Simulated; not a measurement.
# Se2Ta, PBE with spin-orbit coupling: a self-consistent calculation at fixed positions

Program: an electronic-structure code (development build), plane waves with its own PAW datasets. The cell matches entry 4031648 of the Crystallography Open Database, at 1.004 times its volume per atom.

## Input

Lengths are in Å, energies in eV and positions fractional. Keys for the starting density, mixing and convergence are left out.

```yaml
crystal:
  lattice:
    - [1.72089629, 0.9935635, 6.41225885]
    - [-1.72089629, 0.9935635, 6.41225885]
    - [0.0, -1.98711699, 6.41225885]
  atoms:
    - { symbol: Se, position: [0.25, 0.25, 0.25] }
    - { symbol: Se, position: [0.75, 0.75, 0.75] }
    - { symbol: Ta, position: [0.0, 0.0, 0.0] }
kpoints:
  mp_grid: { grid: [6, 6, 6], shift: [0.0, 0.0, 0.0] }
magnetization:
  noncollinear: true
  spin_orbit: true
scf:
  occupations: { method: gaussian, width: 0.2399 }
hamiltonian:
  pseudopotentials: { kind: paw_fr }
  xc: pbe
basis:
  ecutwfc: 420
```

## Result

- Free energy: -20895.5609 eV per cell, -6965.1870 eV per atom (its zero depends on the PAW datasets)
- Energy extrapolated to zero smearing: -20895.5269 eV per cell
- Valence electrons: 45
- k-points at the start of the run: 32
- Spin: spinor wavefunctions, with every site's spin moment under 0.01 μB

Electrons near each atom are the smooth valence density's integral over a sphere (radii in Å: Se 1.40, Ta 1.40). The spheres may overlap, only waves up to 11 Å⁻¹ are summed, and the values aren't ionic charges.

| Atom | Electrons |
|---|---|
| Se 1 | 15.21 |
| Se 2 | 15.21 |
| Ta 3 | 11.40 |

Long-wave Fourier components of the smooth valence density, as the integral over the cell of the density times exp(-iG·r), in electrons:

| h k l | d, Å | Re | Im |
|---|---|---|---|
| 1 1 1 | 6.412 | 10.9 | 0.00 |
| 2 2 2 | 3.206 | -15.7 | 0.00 |
| 0 0 1 | 2.946 | 6.41 | 0.00 |
| 0 1 0 | 2.946 | 6.41 | 0.00 |
| 1 0 0 | 2.946 | 6.41 | 0.00 |
| 0 1 1 | 2.847 | -14.9 | 0.00 |
| 1 0 1 | 2.847 | -14.9 | 0.00 |
| 1 1 0 | 2.847 | -14.9 | 0.00 |
| 1 1 2 | 2.534 | 24.5 | 0.00 |
| 1 2 1 | 2.534 | 24.5 | 0.00 |
| 2 1 1 | 2.534 | 24.5 | 0.00 |
| 1 2 2 | 2.356 | 4.59 | 0.00 |
| 2 1 2 | 2.356 | 4.59 | 0.00 |
| 2 2 1 | 2.356 | 4.59 | 0.00 |

This state isn't known to be the ground state.
